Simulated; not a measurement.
# CsF2Sc2Sn2Pt4, PBE: a self-consistent calculation at fixed positions

Program: an electronic-structure code (development build), plane waves with its own PAW datasets. The cell is a stack of two films. It was generated, and needn't be a real material.

## Input

Lengths are in Å, energies in eV and positions fractional. Keys for the starting density, mixing and convergence are left out.

```yaml
crystal:
  lattice:
    - [4.671326, 0.004998, -0.006799]
    - [-2.331334, 4.035208, 0.003756]
    - [-0.01769, 0.001071, 12.212162]
  atoms:
    - { symbol: Cs, position: [0.333505, 0.434712, 0.161231] }
    - { symbol: F, position: [0.726463, 0.164613, 0.248558] }
    - { symbol: F, position: [0.038071, 0.770022, 0.066472] }
    - { symbol: Sc, position: [0.774756, 0.128236, 0.54293] }
    - { symbol: Sc, position: [0.425167, 0.42916, 0.851917] }
    - { symbol: Sn, position: [0.496023, 0.464763, 0.400573] }
    - { symbol: Sn, position: [0.104566, 0.787659, 0.689565] }
    - { symbol: Pt, position: [0.129584, 0.791375, 0.461931] }
    - { symbol: Pt, position: [0.790679, 0.149071, 0.785685] }
    - { symbol: Pt, position: [0.447171, 0.490861, 0.6091] }
    - { symbol: Pt, position: [0.09957, 0.771892, 0.923867] }
kpoints:
  mp_grid: { grid: [5, 5, 2], shift: [0.5, 0.5, 0.5] }
magnetization:
  spin_polarized: false
scf:
  occupations: { method: fermi_dirac, width: 0.0389 }
  lower_state_search: "off"
hamiltonian:
  pseudopotentials: { kind: paw }
  xc: pbe
basis:
  ecutwfc: 420
```

## Result

- Free energy: -73704.5007 eV per cell, -6700.4092 eV per atom (its zero depends on the PAW datasets)
- Energy extrapolated to zero smearing: -73704.4934 eV per cell
- Valence electrons: 145
- k-points at the start of the run: 25
- Spin: not polarised

Electrons near each atom are the smooth valence density's integral over a sphere (radii in Å: Cs 1.40, F 0.96, Sc 1.40, Sn 1.40, Pt 1.40). The spheres may overlap, only waves up to 11 Å⁻¹ are summed, and the values aren't ionic charges.

| Atom | Electrons |
|---|---|
| Cs 1 | 6.73 |
| F 2 | 6.64 |
| F 3 | 6.84 |
| Sc 4 | 9.63 |
| Sc 5 | 9.56 |
| Sn 6 | 12.32 |
| Sn 7 | 12.33 |
| Pt 8 | 17.01 |
| Pt 9 | 16.96 |
| Pt 10 | 17.12 |
| Pt 11 | 17.39 |

Long-wave Fourier components of the smooth valence density, as its integral over the cell times exp(-iG·r), in electrons:

| h k l | d, Å | Re | Im |
|---|---|---|---|
| 0 0 1 | 12.212 | -20.0 | 30.9 |
| 0 0 2 | 6.106 | 7.05 | 7.76 |
| 0 0 3 | 4.071 | -14.4 | 0.39 |
| 1 0 0 | 4.047 | 5.74 | -10.6 |
| 1 -1 0 | 4.040 | -2.93 | -14.8 |
| 0 1 0 | 4.038 | -9.47 | 12.1 |
| 1 0 -1 | 3.845 | 15.1 | -7.80 |
| 1 0 1 | 3.839 | 15.0 | 4.90 |
| 1 -1 -1 | 3.838 | -4.62 | -1.96 |
| 0 1 1 | 3.834 | 4.00 | 6.24 |
| 0 1 -1 | 3.833 | 9.09 | 0.42 |
| 1 -1 1 | 3.832 | -8.52 | -7.45 |
| 1 0 -2 | 3.377 | 7.92 | -19.8 |
| 1 -1 -2 | 3.373 | -5.15 | -15.2 |

This state isn't known to be the ground state.
